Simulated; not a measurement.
# Se2O6Pb, revPBE0: a self-consistent calculation at fixed positions

Program: an electronic-structure code (development build), plane waves with its own PAW datasets. The cell is a known structure type with other elements put in, at an estimated volume. It was generated, and needn't be a real material.

## Input

Lengths are in Å, energies in eV and positions fractional. Keys for the starting density, mixing and convergence are left out.

```yaml
crystal:
  lattice:
    - [2.595205, 4.495024, 0.0]
    - [-2.595205, 4.495024, 0.0]
    - [0.0, 0.0, 5.265846]
  atoms:
    - { symbol: Se, position: [0.6667, 0.6666, 0.5] }
    - { symbol: O, position: [0.38, 0.62, 0.29] }
    - { symbol: O, position: [0.0, 0.38, 0.29] }
    - { symbol: O, position: [0.62, 0.0, 0.29] }
    - { symbol: O, position: [0.0, 0.62, 0.71] }
    - { symbol: O, position: [0.62, 0.38, 0.71] }
    - { symbol: O, position: [0.38, 0.0, 0.71] }
    - { symbol: Pb, position: [0.0, 0.0, 0.0] }
    - { symbol: Se, position: [0.3333, 0.3334, 0.5] }
kpoints:
  mp_grid: { grid: [3, 3, 2], shift: [0, 0, 0] }
magnetization:
  spin_polarized: false
scf:
  occupations: { method: fermi_dirac }
hamiltonian:
  pseudopotentials: { kind: paw }
  xc: revpbe0
basis:
  ecutwfc: 420
```

## Result

The hybrid ran on the mesh above. Its free energy and density were then corrected to a 4×4×4 mesh, by adding the change that a revPBE run showed between the two meshes.

- Free energy: -26259.4222 eV per cell, -2917.7136 eV per atom (its zero depends on the PAW datasets)
- Valence electrons: 82
- k-points at the start of the run: 8
- Spin: not polarised

Electrons near each atom are the smooth valence density's integral over a sphere (radii in Å: Se 1.40, O 0.95, Pb 1.40). The spheres may overlap, only waves up to 11 Å⁻¹ are summed, and the values aren't ionic charges.

| Atom | Electrons |
|---|---|
| Se 1 | 15.73 |
| O 2 | 5.67 |
| O 3 | 5.67 |
| O 4 | 5.67 |
| O 5 | 5.67 |
| O 6 | 5.67 |
| O 7 | 5.67 |
| Pb 8 | 11.80 |
| Se 9 | 15.73 |

Long-wave Fourier components of the smooth valence density, as its integral over the cell times exp(-iG·r), in electrons:

| h k l | d, Å | Re | Im |
|---|---|---|---|
| 0 0 1 | 5.266 | -24.2 | 0.00 |
| 0 1 0 | 4.495 | -7.54 | 0.00 |
| 1 0 0 | 4.495 | -7.53 | 0.00 |
| 1 1 0 | 4.495 | -7.53 | 0.00 |
| 0 1 1 | 3.419 | 20.8 | 0.00 |
| 0 1 -1 | 3.419 | 20.8 | 0.00 |
| 1 0 1 | 3.419 | 20.8 | 0.00 |
| 1 0 -1 | 3.419 | 20.8 | 0.00 |
| 1 1 1 | 3.419 | 20.8 | 0.00 |
| 1 1 -1 | 3.419 | 20.8 | 0.00 |
| 0 0 2 | 2.633 | 4.71 | 0.00 |
| 1 -1 0 | 2.595 | 14.3 | 0.00 |
| 1 2 0 | 2.595 | 14.3 | 0.00 |
| 2 1 0 | 2.595 | 14.3 | 0.00 |

This state isn't known to be the ground state.
